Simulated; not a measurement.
# ScRu3, r2SCAN: a self-consistent calculation at fixed positions

Program: an electronic-structure code (development build), plane waves with its own PAW datasets. The cell is a known structure type with other elements put in, at an estimated volume. It was generated, and needn't be a real material.

## Input

Lengths are in Å, energies in eV and positions fractional. Keys for the starting density, mixing and convergence are left out.

```yaml
crystal:
  lattice:
    - [3.855705, 0.0, 0.0]
    - [0.0, 3.855705, 0.0]
    - [0.0, 0.0, 3.855705]
  atoms:
    - { symbol: Sc, position: [0.0, 0.0, 0.0] }
    - { symbol: Ru, position: [0.0, 0.5, 0.5] }
    - { symbol: Ru, position: [0.5, 0.0, 0.5] }
    - { symbol: Ru, position: [0.5, 0.5, 0.0] }
kpoints:
  mp_grid: { grid: [5, 5, 5], shift: [0.5, 0.5, 0.5] }
magnetization:
  spin_polarized: false
scf:
  occupations: { method: fermi_dirac, width: 0.0248 }
  lower_state_search: "off"
hamiltonian:
  pseudopotentials: { kind: paw }
  xc: r2scan
basis:
  ecutwfc: 500
```

## Result

- Free energy: -19812.7277 eV per cell, -4953.1819 eV per atom (its zero depends on the PAW datasets)
- Energy extrapolated to zero smearing: -19812.7175 eV per cell
- Valence electrons: 59
- k-points at the start of the run: 10
- Spin: not polarised

Electrons near each atom are the smooth valence density's integral over a sphere (radii in Å: Sc 1.40, Ru 1.40). The spheres may overlap, only waves up to 11 Å⁻¹ are summed, and the values aren't ionic charges.

| Atom | Electrons |
|---|---|
| Sc 1 | 10.10 |
| Ru 2 | 15.38 |
| Ru 3 | 15.38 |
| Ru 4 | 15.38 |

Long-wave Fourier components of the smooth valence density, as its integral over the cell times exp(-iG·r), in electrons:

| h k l | d, Å | Re | Im |
|---|---|---|---|
| 0 0 1 | 3.856 | -3.97 | 0.00 |
| 0 1 0 | 3.856 | -3.97 | 0.00 |
| 1 0 0 | 3.856 | -3.97 | 0.00 |
| 0 1 1 | 2.726 | -2.98 | 0.00 |
| 0 1 -1 | 2.726 | -2.98 | 0.00 |
| 1 0 1 | 2.726 | -2.98 | 0.00 |
| 1 0 -1 | 2.726 | -2.98 | 0.00 |
| 1 1 0 | 2.726 | -2.98 | 0.00 |
| 1 -1 0 | 2.726 | -2.98 | 0.00 |
| 1 1 1 | 2.226 | 25.1 | 0.00 |
| 1 1 -1 | 2.226 | 25.1 | 0.00 |
| 1 -1 1 | 2.226 | 25.1 | 0.00 |
| 1 -1 -1 | 2.226 | 25.1 | 0.00 |
| 0 0 2 | 1.928 | 20.0 | 0.00 |

This state isn't known to be the ground state.
